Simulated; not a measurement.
# Hf4Ga12, PBE: a self-consistent calculation at fixed positions

Program: an electronic-structure code (development build), plane waves with its own PAW datasets. The cell is strained, with displaced atoms. It was generated, and needn't be a real material.

## Input

Lengths are in Å, energies in eV and positions fractional. Keys for the starting density, mixing and convergence are left out.

```yaml
crystal:
  lattice:
    - [1.948017, 1.954052, 4.59905]
    - [5.931318, -1.973639, -4.628131]
    - [1.972063, 5.974837, -4.657801]
  atoms:
    - { symbol: Hf, position: [0.993687, 0.010291, 0.026012] }
    - { symbol: Hf, position: [0.530223, 0.48779, 0.005084] }
    - { symbol: Hf, position: [0.714701, 0.235064, 0.505406] }
    - { symbol: Hf, position: [0.263318, 0.744313, 0.493556] }
    - { symbol: Ga, position: [0.385344, 0.093187, 0.246959] }
    - { symbol: Ga, position: [0.861103, 0.636869, 0.24994] }
    - { symbol: Ga, position: [0.128617, 0.374707, 0.761307] }
    - { symbol: Ga, position: [0.639662, 0.87662, 0.748186] }
    - { symbol: Ga, position: [0.139347, 0.041022, 0.646587] }
    - { symbol: Ga, position: [0.680958, 0.537449, 0.643637] }
    - { symbol: Ga, position: [0.927282, 0.315833, 0.096901] }
    - { symbol: Ga, position: [0.402801, 0.81078, 0.119944] }
    - { symbol: Ga, position: [0.543389, 0.168597, 0.874576] }
    - { symbol: Ga, position: [0.116081, 0.710317, 0.886668] }
    - { symbol: Ga, position: [0.296037, 0.449703, 0.350471] }
    - { symbol: Ga, position: [0.822652, 0.949617, 0.349149] }
kpoints:
  mp_grid: { grid: [4, 3, 3], shift: [0.5, 0.5, 0.5] }
magnetization:
  spin_polarized: false
scf:
  occupations: { method: fermi_dirac }
  lower_state_search: "off"
hamiltonian:
  pseudopotentials: { kind: paw }
  xc: pbe
basis:
  ecutwfc: 420
```

## Result

- Free energy: -108285.8762 eV per cell, -6767.8673 eV per atom (its zero depends on the PAW datasets)
- Energy extrapolated to zero smearing: -108285.7876 eV per cell
- Valence electrons: 260
- k-points at the start of the run: 18
- Spin: not polarised

Electrons near each atom are the smooth valence density's integral over a sphere (radii in Å: Hf 1.40, Ga 1.40). The spheres may overlap, only waves up to 11 Å⁻¹ are summed, and the values aren't ionic charges.

| Atom | Electrons |
|---|---|
| Hf 1 | 24.15 |
| Hf 2 | 23.96 |
| Hf 3 | 23.88 |
| Hf 4 | 23.96 |
| Ga 5 | 12.25 |
| Ga 6 | 12.15 |
| Ga 7 | 12.09 |
| Ga 8 | 12.15 |
| Ga 9 | 12.04 |
| Ga 10 | 11.97 |
| Ga 11 | 12.11 |
| Ga 12 | 12.22 |
| Ga 13 | 12.13 |
| Ga 14 | 12.11 |
| Ga 15 | 11.97 |
| Ga 16 | 12.06 |

Long-wave Fourier components of the smooth valence density, as its integral over the cell times exp(-iG·r), in electrons:

| h k l | d, Å | Re | Im |
|---|---|---|---|
| 0 0 1 | 7.323 | 8.07 | -4.07 |
| 0 1 0 | 6.948 | 6.17 | 0.11 |
| 0 1 1 | 6.145 | 4.63 | -6.54 |
| 1 0 0 | 5.069 | -4.33 | 1.24 |
| 1 -1 0 | 4.839 | -5.25 | -2.10 |
| 1 -1 -1 | 4.617 | 40.7 | -2.58 |
| 0 1 -1 | 4.375 | -5.42 | -0.45 |
| 1 0 -1 | 4.226 | 6.00 | 2.12 |
| 1 0 1 | 4.112 | 3.72 | -2.24 |
| 0 1 2 | 3.792 | -6.76 | -9.96 |
| 0 0 2 | 3.661 | 31.0 | -6.35 |
| 0 2 1 | 3.633 | 31.1 | 0.60 |
| 1 -1 1 | 3.632 | 36.6 | -4.00 |
| 1 1 0 | 3.614 | 48.9 | 2.02 |

This state isn't known to be the ground state.
